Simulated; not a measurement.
# CuFS2, PBE: a self-consistent calculation at fixed positions

Program: an electronic-structure code (development build), plane waves with its own PAW datasets. The cell is a known structure type with other elements put in, at an estimated volume. It was generated, and needn't be a real material.

## Input

Lengths are in Å, energies in eV and positions fractional. Keys for the starting density, mixing and convergence are left out.

```yaml
crystal:
  lattice:
    - [3.44569043, 0.0, 0.0]
    - [-1.72284522, 2.98405738, 0.0]
    - [0.0, -1.98936859, 6.1687574]
  atoms:
    - { symbol: Cu, position: [0.1481, 0.2962, 0.4443], spin: 1, spin_axis: [1.0, 0.0, 0.0] }
    - { symbol: F, position: [0.0, 0.0, 0.0] }
    - { symbol: S, position: [0.2657, 0.5314, 0.7971] }
    - { symbol: S, position: [0.7425, 0.485, 0.2275] }
kpoints:
  mp_grid: { grid: [6, 6, 3], shift: [0.0, 0.0, 0.0] }
magnetization:
  noncollinear: true
  spin_orbit: false
  spin_spiral: { q: [0.2, 0.0, 0.0] }
scf:
  occupations: { method: fermi_dirac }
hamiltonian:
  pseudopotentials: { kind: paw }
  xc: pbe
basis:
  ecutwfc: 420
```

## Result

- Free energy: -9233.0129 eV per cell, -2308.2532 eV per atom (its zero depends on the PAW datasets)
- Energy extrapolated to zero smearing: -9232.9402 eV per cell
- Valence electrons: 38
- k-points at the start of the run: 56
- Spin: spinor wavefunctions, with every site's spin moment under 0.01 μB

Electrons near each atom are the smooth valence density's integral over a sphere (radii in Å: Cu 1.40, F 0.96, S 1.32). The spheres may overlap, only waves up to 11 Å⁻¹ are summed, and the values aren't ionic charges.

| Atom | Electrons |
|---|---|
| Cu 1 | 18.60 |
| F 2 | 6.56 |
| S 3 | 4.96 |
| S 4 | 5.11 |

Long-wave Fourier components of the smooth valence density, as its integral over the cell times exp(-iG·r), in electrons:

| h k l | d, Å | Re | Im |
|---|---|---|---|
| 0 0 1 | 6.169 | -7.87 | -6.21 |
| 0 0 2 | 3.084 | 11.9 | 10.1 |
| 0 1 -1 | 2.946 | 13.6 | 11.5 |
| 1 -1 0 | 2.946 | 13.6 | 11.5 |
| 1 0 0 | 2.946 | 13.6 | -11.5 |
| 0 1 0 | 2.840 | -3.31 | -13.3 |
| 1 0 -1 | 2.840 | -3.31 | 13.3 |
| 1 -1 1 | 2.840 | -3.31 | -13.3 |
| 0 1 -2 | 2.508 | -2.92 | -6.91 |
| 1 0 1 | 2.508 | -2.92 | 6.91 |
| 1 -1 -1 | 2.508 | -2.92 | -6.91 |
| 1 0 -2 | 2.323 | 2.89 | -12.7 |
| 1 -1 2 | 2.323 | 2.89 | 12.7 |
| 0 1 1 | 2.323 | 2.89 | 12.7 |

This state isn't known to be the ground state.
